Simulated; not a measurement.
# Zr2, r2SCAN: a self-consistent calculation at fixed positions

Program: an electronic-structure code (development build), plane waves with its own PAW datasets. The cell is a known structure type with other elements put in, at an estimated volume. It was generated, and needn't be a real material.

## Input

Lengths are in Å, energies in eV and positions fractional. Keys for the starting density, mixing and convergence are left out.

```yaml
crystal:
  lattice:
    - [3.549061, 0.0, 0.0]
    - [-1.774531, 3.073583, 0.0]
    - [0.0, 0.0, 5.810147]
  atoms:
    - { symbol: Zr, position: [0.33333, 0.66667, 0.25] }
    - { symbol: Zr, position: [0.66666, 0.33333, 0.75] }
kpoints:
  mp_grid: { grid: [6, 6, 3], shift: [0.0, 0.0, 0.0] }
magnetization:
  spin_polarized: false
scf:
  occupations: { method: fermi_dirac }
  lower_state_search: "off"
hamiltonian:
  pseudopotentials: { kind: paw }
  xc: r2scan
basis:
  ecutwfc: 500
```

## Result

- Free energy: -8388.9683 eV per cell, -4194.4842 eV per atom (its zero depends on the PAW datasets)
- Energy extrapolated to zero smearing: -8388.9203 eV per cell
- Valence electrons: 24
- k-points at the start of the run: 14
- Spin: not polarised

Electrons near each atom are the smooth valence density's integral over a sphere (radii in Å: Zr 1.40). The spheres may overlap, only waves up to 11 Å⁻¹ are summed, and the values aren't ionic charges.

| Atom | Electrons |
|---|---|
| Zr 1 | 9.67 |
| Zr 2 | 9.67 |

Long-wave Fourier components of the smooth valence density, as its integral over the cell times exp(-iG·r), in electrons:

| h k l | d, Å | Re | Im |
|---|---|---|---|
| 1 0 0 | 3.074 | -5.98 | 0.00 |
| 1 -1 0 | 3.074 | -5.98 | 0.00 |
| 0 1 0 | 3.074 | -5.98 | 0.00 |
| 0 0 2 | 2.905 | -11.1 | 0.00 |
| 0 1 1 | 2.717 | 8.78 | 0.00 |
| 0 1 -1 | 2.717 | -8.78 | 0.00 |
| 1 0 1 | 2.717 | -8.78 | 0.00 |
| 1 0 -1 | 2.717 | 8.78 | 0.00 |
| 1 -1 1 | 2.717 | 8.78 | 0.00 |
| 1 -1 -1 | 2.717 | -8.78 | 0.00 |
| 1 0 2 | 2.111 | 3.66 | 0.00 |
| 1 0 -2 | 2.111 | 3.66 | 0.00 |
| 1 -1 2 | 2.111 | 3.66 | 0.00 |
| 1 -1 -2 | 2.111 | 3.66 | 0.00 |

This state isn't known to be the ground state.
